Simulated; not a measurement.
# Ge2H8, a composed functional: a self-consistent calculation at fixed positions

Program: an electronic-structure code (development build), plane waves with its own PAW datasets. The cell is a known structure type with other elements put in, then strained and with its atoms displaced. It was generated, and needn't be a real material.

## Input

Lengths are in Å, energies in eV and positions fractional. Keys for the starting density, mixing and convergence are left out.

```yaml
crystal:
  lattice:
    - [0.033442, 4.469521, -0.099733]
    - [4.221951, -2.20213, 0.000463]
    - [-0.044578, 2.40114, -7.428274]
  atoms:
    - { symbol: Ge, position: [0.928318, 0.732794, 0.737844] }
    - { symbol: Ge, position: [0.069564, 0.270288, 0.242684] }
    - { symbol: H, position: [0.992817, 0.467507, 0.796944] }
    - { symbol: H, position: [0.328074, 0.045016, 0.71363] }
    - { symbol: H, position: [0.999906, 0.55795, 0.203068] }
    - { symbol: H, position: [0.717057, 0.954731, 0.305129] }
    - { symbol: H, position: [0.747642, 0.670204, 0.59769] }
    - { symbol: H, position: [0.702238, 0.836395, 0.893955] }
    - { symbol: H, position: [0.205053, 0.27842, 0.391884] }
    - { symbol: H, position: [0.360126, 0.079771, 0.049865] }
kpoints:
  mp_grid: { grid: [5, 4, 3], shift: [0.0, 0.0, 0.0] }
magnetization:
  spin_polarized: false
scf:
  occupations: { method: cold, width: 0.0108 }
  lower_state_search: "off"
hamiltonian:
  pseudopotentials: { kind: paw }
  xc: { exchange: { rpw86: 0.19, rpbe: 0.81 }, correlation: pbe }
basis:
  ecutwfc: 420
```

## Result

- Free energy: -8736.5057 eV per cell, -873.6506 eV per atom (its zero depends on the PAW datasets)
- Energy extrapolated to zero smearing: -8736.5057 eV per cell
- Valence electrons: 36
- k-points at the start of the run: 31
- Spin: not polarised

Electrons near each atom are the smooth valence density's integral over a sphere (radii in Å: Ge 1.40, H 0.66). The spheres may overlap, only waves up to 11 Å⁻¹ are summed, and the values aren't ionic charges.

| Atom | Electrons |
|---|---|
| Ge 1 | 13.48 |
| Ge 2 | 13.21 |
| H 3 | 0.67 |
| H 4 | 0.63 |
| H 5 | 0.62 |
| H 6 | 0.67 |
| H 7 | 0.72 |
| H 8 | 0.73 |
| H 9 | 0.74 |
| H 10 | 0.53 |

Long-wave Fourier components of the smooth valence density, as its integral over the cell times exp(-iG·r), in electrons:

| h k l | d, Å | Re | Im |
|---|---|---|---|
| 0 0 1 | 7.373 | -0.21 | 0.28 |
| 0 1 0 | 4.239 | -1.91 | 0.38 |
| 1 0 1 | 3.879 | -10.1 | -1.06 |
| 1 -1 1 | 3.830 | 20.1 | 1.22 |
| 1 0 0 | 3.800 | 20.0 | 0.42 |
| 1 -1 0 | 3.759 | 7.14 | -0.27 |
| 0 0 2 | 3.687 | -22.6 | -2.08 |
| 0 1 1 | 3.679 | -21.3 | -1.02 |
| 0 1 -1 | 3.670 | 22.3 | -1.12 |
| 1 0 2 | 3.155 | -19.0 | -2.10 |
| 1 -1 2 | 3.126 | -7.76 | -0.57 |
| 1 0 -1 | 3.031 | 8.03 | -0.28 |
| 1 -1 -1 | 3.013 | -20.3 | 0.41 |
| 0 1 2 | 2.785 | 3.46 | 0.43 |

This state isn't known to be the ground state.
